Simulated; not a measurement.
# Au2Tl2Cl8, a composed functional: a self-consistent calculation at fixed positions

Program: an electronic-structure code (development build), plane waves with its own PAW datasets. The cell is disordered. It was generated, and needn't be a real material.

## Input

Lengths are in Å, energies in eV and positions fractional. Keys for the starting density, mixing and convergence are left out.

```yaml
crystal:
  lattice:
    - [8.195827, 0.240728, 0.100502]
    - [-1.513618, 7.294651, 0.457161]
    - [-0.13351, 2.3121, 6.343718]
  atoms:
    - { symbol: Au, position: [0.601634, 0.048953, 0.304905] }
    - { symbol: Au, position: [0.12231, 0.549612, 0.028413] }
    - { symbol: Tl, position: [0.633184, 0.500262, 0.709233] }
    - { symbol: Tl, position: [0.218126, 0.1285, 0.461577] }
    - { symbol: Cl, position: [0.927141, 0.890668, 0.274271] }
    - { symbol: Cl, position: [0.983082, 0.490988, 0.489591] }
    - { symbol: Cl, position: [0.303397, 0.686455, 0.563527] }
    - { symbol: Cl, position: [0.505408, 0.755251, 0.957657] }
    - { symbol: Cl, position: [0.756276, 0.1055, 0.712863] }
    - { symbol: Cl, position: [0.272253, 0.931536, 0.112637] }
    - { symbol: Cl, position: [0.741925, 0.508545, 0.172372] }
    - { symbol: Cl, position: [0.077008, 0.20449, 0.867672] }
kpoints:
  mp_grid: { grid: [3, 3, 3], shift: [0.0, 0.5, 0.5] }
magnetization:
  spin_polarized: false
scf:
  occupations: { method: fermi_dirac, width: 0.0317 }
  lower_state_search: "off"
hamiltonian:
  pseudopotentials: { kind: paw }
  xc: { exchange: r2scan, correlation: pbesol }
total_charge: -2
basis:
  ecutwfc: 500
```

## Result

- Free energy: -57984.9462 eV per cell, -4832.0789 eV per atom (its zero depends on the PAW datasets)
- Energy extrapolated to zero smearing: -57984.9308 eV per cell
- Valence electrons: 122
- k-points at the start of the run: 14
- Spin: not polarised

Electrons near each atom are the smooth valence density's integral over a sphere (radii in Å: Au 1.40, Tl 1.40, Cl 1.28). The spheres may overlap, only waves up to 11 Å⁻¹ are summed, and the values aren't ionic charges.

| Atom | Electrons |
|---|---|
| Au 1 | 17.51 |
| Au 2 | 17.50 |
| Tl 3 | 11.12 |
| Tl 4 | 11.10 |
| Cl 5 | 6.15 |
| Cl 6 | 6.11 |
| Cl 7 | 6.17 |
| Cl 8 | 6.14 |
| Cl 9 | 6.15 |
| Cl 10 | 6.14 |
| Cl 11 | 6.13 |
| Cl 12 | 6.10 |

Long-wave Fourier components of the smooth valence density, as its integral over the cell times exp(-iG·r), in electrons:

| h k l | d, Å | Re | Im |
|---|---|---|---|
| 1 0 0 | 8.052 | 1.33 | -3.23 |
| 0 1 0 | 6.729 | -0.86 | 0.81 |
| 0 0 1 | 6.182 | 1.03 | -12.2 |
| 0 1 1 | 5.883 | -12.3 | -7.91 |
| 1 -1 0 | 5.724 | -20.8 | 5.77 |
| 1 0 1 | 5.099 | 7.47 | -6.95 |
| 1 -1 -1 | 4.972 | -1.22 | -5.41 |
| 1 1 0 | 4.740 | -9.34 | -1.73 |
| 1 0 -1 | 4.729 | 7.85 | -6.86 |
| 1 1 1 | 4.556 | 15.7 | 21.1 |
| 2 0 0 | 4.026 | -7.38 | -35.3 |
| 0 1 -1 | 3.846 | -17.1 | 29.2 |
| 2 -1 0 | 3.785 | 6.56 | 2.67 |
| 1 -1 1 | 3.704 | -13.5 | 22.2 |

This state isn't known to be the ground state.
